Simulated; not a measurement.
# Ca4Tl4P2Zr2, a composed functional: a self-consistent calculation at fixed positions

Program: an electronic-structure code (development build), plane waves with its own PAW datasets. The cell is a stack of two films. It was generated, and needn't be a real material.

## Input

Lengths are in Å, energies in eV and positions fractional. Keys for the starting density, mixing and convergence are left out.

```yaml
crystal:
  lattice:
    - [4.496317, -0.039656, 0.030867]
    - [0.032985, -3.613344, 0.10312]
    - [0.123402, -0.495636, 16.82509]
  atoms:
    - { symbol: Ca, position: [0.797751, 0.211275, 0.046836] }
    - { symbol: Ca, position: [0.800197, 0.225169, 0.229122] }
    - { symbol: Ca, position: [0.785732, 0.206077, 0.41763] }
    - { symbol: Ca, position: [0.785409, 0.218524, 0.602641] }
    - { symbol: Tl, position: [0.289164, 0.724313, 0.142105] }
    - { symbol: Tl, position: [0.305927, 0.704622, 0.322856] }
    - { symbol: Tl, position: [0.290636, 0.720876, 0.506673] }
    - { symbol: Tl, position: [0.29778, 0.736218, 0.696821] }
    - { symbol: P, position: [0.920147, 0.297561, 0.813933] }
    - { symbol: P, position: [0.406124, 0.793283, 0.92398] }
    - { symbol: Zr, position: [0.42579, 0.294021, 0.812357] }
    - { symbol: Zr, position: [0.913221, 0.777063, 0.928014] }
kpoints:
  mp_grid: { grid: [4, 5, 1], shift: [0.5, 0.0, 0.0] }
magnetization:
  spin_polarized: false
scf:
  occupations: { method: gaussian, width: 0.104 }
  lower_state_search: "off"
hamiltonian:
  pseudopotentials: { kind: paw }
  xc: { exchange: { rpbe: 0.73, pbe: 0.27 }, correlation: pbe }
basis:
  ecutwfc: 420
```

## Result

- Free energy: -62992.8414 eV per cell, -5249.4035 eV per atom (its zero depends on the PAW datasets)
- Energy extrapolated to zero smearing: -62992.8153 eV per cell
- Valence electrons: 126
- k-points at the start of the run: 10
- Spin: not polarised

Electrons near each atom are the smooth valence density's integral over a sphere (radii in Å: Ca 1.40, Tl 1.40, P 1.39, Zr 1.40). The spheres may overlap, only waves up to 11 Å⁻¹ are summed, and the values aren't ionic charges.

| Atom | Electrons |
|---|---|
| Ca 1 | 8.68 |
| Ca 2 | 8.54 |
| Ca 3 | 8.53 |
| Ca 4 | 8.48 |
| Tl 5 | 11.40 |
| Tl 6 | 11.42 |
| Tl 7 | 11.42 |
| Tl 8 | 11.54 |
| P 9 | 5.14 |
| P 10 | 5.18 |
| Zr 11 | 10.74 |
| Zr 12 | 10.73 |

Long-wave Fourier components of the smooth valence density, as its integral over the cell times exp(-iG·r), in electrons:

| h k l | d, Å | Re | Im |
|---|---|---|---|
| 0 0 1 | 16.803 | 1.03 | 2.40 |
| 0 0 2 | 8.402 | -2.81 | 4.19 |
| 0 0 3 | 5.601 | -5.82 | 1.72 |
| 1 0 0 | 4.495 | -3.39 | -8.03 |
| 1 0 1 | 4.357 | 8.14 | 4.40 |
| 1 0 -1 | 4.328 | 2.37 | 10.6 |
| 0 0 4 | 4.201 | -3.11 | 1.32 |
| 1 0 2 | 3.986 | 6.73 | 12.4 |
| 1 0 -2 | 3.942 | 11.1 | 12.6 |
| 0 1 0 | 3.608 | -1.16 | 7.71 |
| 0 1 1 | 3.571 | 4.18 | -1.40 |
| 1 0 3 | 3.529 | -3.94 | 14.0 |
| 0 1 -1 | 3.487 | -0.75 | 0.21 |
| 1 0 -3 | 3.483 | 13.2 | -0.39 |

This state isn't known to be the ground state.
